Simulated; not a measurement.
# Bi3F6, a composed functional: a self-consistent calculation at fixed positions

Program: an electronic-structure code (development build), plane waves with its own PAW datasets. The cell is a known structure type with other elements put in, at an estimated volume. It was generated, and needn't be a real material.

## Input

Lengths are in Å, energies in eV and positions fractional. Keys for the starting density, mixing and convergence are left out.

```yaml
crystal:
  lattice:
    - [2.982028, 5.165018, 0.0]
    - [-2.982028, 5.165018, 0.0]
    - [0.0, 0.0, 6.548289]
  atoms:
    - { symbol: Bi, position: [0.5, 0.5, 0.0] }
    - { symbol: Bi, position: [0.5, 0.0, 0.33333] }
    - { symbol: Bi, position: [0.0, 0.5, 0.66667] }
    - { symbol: F, position: [0.211, 0.211, 0.5] }
    - { symbol: F, position: [0.789, 0.422, 0.83333] }
    - { symbol: F, position: [0.578, 0.211, 0.16667] }
    - { symbol: F, position: [0.789, 0.789, 0.5] }
    - { symbol: F, position: [0.211, 0.578, 0.83333] }
    - { symbol: F, position: [0.422, 0.789, 0.16667] }
kpoints:
  mp_grid: { grid: [4, 4, 3], shift: [0.0, 0.0, 0.5] }
magnetization:
  spin_polarized: false
scf:
  occupations: { method: fermi_dirac }
  lower_state_search: "off"
hamiltonian:
  pseudopotentials: { kind: paw }
  xc: { exchange: pbe, correlation: lda }
basis:
  ecutwfc: 420
```

## Result

- Free energy: -42368.1864 eV per cell, -4707.5763 eV per atom (its zero depends on the PAW datasets)
- Energy extrapolated to zero smearing: -42368.0901 eV per cell
- Valence electrons: 87
- k-points at the start of the run: 8
- Spin: not polarised

Electrons near each atom are the smooth valence density's integral over a sphere (radii in Å: Bi 1.40, F 0.96). The spheres may overlap, only waves up to 11 Å⁻¹ are summed, and the values aren't ionic charges.

| Atom | Electrons |
|---|---|
| Bi 1 | 13.84 |
| Bi 2 | 13.84 |
| Bi 3 | 13.84 |
| F 4 | 6.98 |
| F 5 | 6.98 |
| F 6 | 6.98 |
| F 7 | 6.98 |
| F 8 | 6.98 |
| F 9 | 6.98 |

Long-wave Fourier components of the smooth valence density, as its integral over the cell times exp(-iG·r), in electrons:

| h k l | d, Å | Re | Im |
|---|---|---|---|
| 1 1 0 | 5.165 | -16.6 | 0.00 |
| 0 1 0 | 5.165 | -16.6 | 0.00 |
| 1 0 0 | 5.165 | -16.6 | 0.00 |
| 1 0 1 | 4.055 | -16.9 | 29.3 |
| 1 0 -1 | 4.055 | -16.9 | -29.3 |
| 1 1 1 | 4.055 | 33.8 | 0.00 |
| 1 1 -1 | 4.055 | 33.8 | 0.00 |
| 0 1 1 | 4.055 | -16.9 | -29.3 |
| 0 1 -1 | 4.055 | -16.9 | 29.3 |
| 1 2 0 | 2.982 | -11.6 | 0.00 |
| 2 1 0 | 2.982 | -11.6 | 0.00 |
| 1 -1 0 | 2.982 | -11.6 | 0.00 |
| 0 1 2 | 2.765 | -1.36 | 2.35 |
| 0 1 -2 | 2.765 | -1.36 | -2.35 |

This state isn't known to be the ground state.
